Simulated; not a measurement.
# Pt8Ni4, PBE: a self-consistent calculation at fixed positions

Program: an electronic-structure code (development build), plane waves with its own PAW datasets. The cell is disordered. It was generated, and needn't be a real material.

## Input

Lengths are in Å, energies in eV and positions fractional. Keys for the starting density, mixing and convergence are left out.

```yaml
crystal:
  lattice:
    - [5.545552, 1.074801, 0.453388]
    - [1.00985, 7.079097, 1.496362]
    - [-0.946507, 1.02706, 5.459743]
  atoms:
    - { symbol: Pt, position: [0.320791, 0.817223, 0.812346] }
    - { symbol: Pt, position: [0.840756, 0.440843, 0.03156] }
    - { symbol: Pt, position: [0.982261, 0.604721, 0.334216] }
    - { symbol: Pt, position: [0.78135, 0.110236, 0.372424] }
    - { symbol: Pt, position: [0.168903, 0.904676, 0.207353] }
    - { symbol: Pt, position: [0.852928, 0.19629, 0.779156] }
    - { symbol: Pt, position: [0.419244, 0.528545, 0.61142] }
    - { symbol: Pt, position: [0.33845, 0.403668, 0.090909] }
    - { symbol: Ni, position: [0.457938, 0.09395, 0.916485] }
    - { symbol: Ni, position: [0.188341, 0.201287, 0.488051] }
    - { symbol: Ni, position: [0.599241, 0.821364, 0.468911] }
    - { symbol: Ni, position: [0.87508, 0.804753, 0.840479] }
kpoints:
  mp_grid: { grid: [4, 3, 4], shift: [0.0, 0.0, 0.5] }
magnetization:
  spin_polarized: false
scf:
  occupations: { method: fermi_dirac }
  lower_state_search: "off"
hamiltonian:
  pseudopotentials: { kind: paw }
  xc: pbe
basis:
  ecutwfc: 420
```

## Result

- Free energy: -123538.9101 eV per cell, -10294.9092 eV per atom (its zero depends on the PAW datasets)
- Energy extrapolated to zero smearing: -123538.5117 eV per cell
- Valence electrons: 216
- k-points at the start of the run: 24
- Spin: not polarised

Electrons near each atom are the smooth valence density's integral over a sphere (radii in Å: Pt 1.40, Ni 1.38). The spheres may overlap, only waves up to 11 Å⁻¹ are summed, and the values aren't ionic charges.

| Atom | Electrons |
|---|---|
| Pt 1 | 16.98 |
| Pt 2 | 16.94 |
| Pt 3 | 16.97 |
| Pt 4 | 16.99 |
| Pt 5 | 17.01 |
| Pt 6 | 16.99 |
| Pt 7 | 16.95 |
| Pt 8 | 16.92 |
| Ni 9 | 17.33 |
| Ni 10 | 17.56 |
| Ni 11 | 17.60 |
| Ni 12 | 17.52 |

Long-wave Fourier components of the smooth valence density, as its integral over the cell times exp(-iG·r), in electrons:

| h k l | d, Å | Re | Im |
|---|---|---|---|
| 0 1 0 | 6.330 | 12.9 | 1.62 |
| 1 0 0 | 5.238 | 3.65 | -4.02 |
| 0 0 1 | 5.176 | 0.98 | 6.42 |
| 0 1 1 | 5.109 | -9.02 | 3.96 |
| 1 1 0 | 5.092 | -2.34 | 1.35 |
| 1 0 -1 | 4.099 | 8.07 | 17.1 |
| 1 1 1 | 3.887 | 8.45 | 18.9 |
| 1 -1 -1 | 3.464 | -11.3 | -42.6 |
| 1 -1 0 | 3.446 | -3.25 | 4.25 |
| 1 1 -1 | 3.417 | -0.82 | -1.23 |
| 0 1 -1 | 3.405 | -0.71 | -13.7 |
| 1 0 1 | 3.371 | -3.87 | -17.3 |
| 0 2 1 | 3.348 | 18.3 | 4.50 |
| 1 2 0 | 3.322 | -1.14 | -14.1 |

This state isn't known to be the ground state.
